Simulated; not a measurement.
# Hg4S8Si2, r2SCAN: a self-consistent calculation at fixed positions

Program: an electronic-structure code (development build), plane waves with its own PAW datasets. The cell is a known structure type with other elements put in, then strained and with its atoms displaced. It was generated, and needn't be a real material.

## Input

Lengths are in Å, energies in eV and positions fractional. Keys for the starting density, mixing and convergence are left out.

```yaml
crystal:
  lattice:
    - [0.006321, 6.845141, 0.001417]
    - [6.816466, -3.41627, 0.004939]
    - [-2.046748, 3.419089, -7.650304]
  atoms:
    - { symbol: Hg, position: [0.417029, 0.674277, 0.85046] }
    - { symbol: Hg, position: [0.582705, 0.317882, 0.148448] }
    - { symbol: Hg, position: [0.163314, 0.037493, 0.723831] }
    - { symbol: Hg, position: [0.844407, 0.968465, 0.287558] }
    - { symbol: S, position: [0.313689, 0.884541, 0.267034] }
    - { symbol: S, position: [0.696468, 0.118908, 0.730614] }
    - { symbol: S, position: [0.131056, 0.365597, 0.109451] }
    - { symbol: S, position: [0.874041, 0.645068, 0.889985] }
    - { symbol: S, position: [0.332083, 0.630567, 0.458388] }
    - { symbol: S, position: [0.156287, 0.360561, 0.536989] }
    - { symbol: S, position: [0.665222, 0.351764, 0.529498] }
    - { symbol: S, position: [0.846891, 0.638443, 0.466935] }
    - { symbol: Si, position: [0.155742, 0.602814, 0.290791] }
    - { symbol: Si, position: [0.841156, 0.385219, 0.69874] }
kpoints:
  mp_grid: { grid: [3, 3, 3], shift: [0.5, 0.0, 0.0] }
magnetization:
  spin_polarized: false
scf:
  occupations: { method: fermi_dirac }
  lower_state_search: "off"
hamiltonian:
  pseudopotentials: { kind: paw }
  xc: r2scan
total_charge: -2
basis:
  ecutwfc: 500
```

## Result

- Free energy: -63824.3155 eV per cell, -4558.8797 eV per atom (its zero depends on the PAW datasets)
- Energy extrapolated to zero smearing: -63824.2018 eV per cell
- Valence electrons: 138
- k-points at the start of the run: 14
- Spin: not polarised

Electrons near each atom are the smooth valence density's integral over a sphere (radii in Å: Hg 1.40, S 1.32, Si 1.40). The spheres may overlap, only waves up to 11 Å⁻¹ are summed, and the values aren't ionic charges.

| Atom | Electrons |
|---|---|
| Hg 1 | 18.50 |
| Hg 2 | 18.51 |
| Hg 3 | 18.50 |
| Hg 4 | 18.49 |
| S 5 | 5.48 |
| S 6 | 5.58 |
| S 7 | 5.62 |
| S 8 | 5.44 |
| S 9 | 5.57 |
| S 10 | 5.59 |
| S 11 | 5.52 |
| S 12 | 5.52 |
| Si 13 | 4.92 |
| Si 14 | 4.83 |

Long-wave Fourier components of the smooth valence density, as its integral over the cell times exp(-iG·r), in electrons:

| h k l | d, Å | Re | Im |
|---|---|---|---|
| 0 0 1 | 7.649 | -0.80 | 0.01 |
| 0 1 0 | 6.586 | 2.89 | -1.44 |
| 1 0 0 | 5.897 | -4.56 | -0.55 |
| 1 -1 1 | 5.888 | -2.76 | 0.07 |
| 0 1 -1 | 5.789 | 1.32 | 0.34 |
| 1 0 1 | 5.429 | 7.23 | -1.29 |
| 1 -1 0 | 5.425 | 8.75 | 0.38 |
| 0 1 1 | 4.452 | -17.8 | 0.15 |
| 1 0 -1 | 4.161 | -39.4 | -0.92 |
| 1 -1 2 | 4.156 | -39.8 | 2.56 |
| 0 0 2 | 3.825 | -31.9 | 1.88 |
| 1 1 0 | 3.789 | 30.1 | 0.94 |
| 1 -2 1 | 3.783 | 31.3 | -1.53 |
| 0 1 -2 | 3.758 | 5.51 | -0.91 |

This state isn't known to be the ground state.
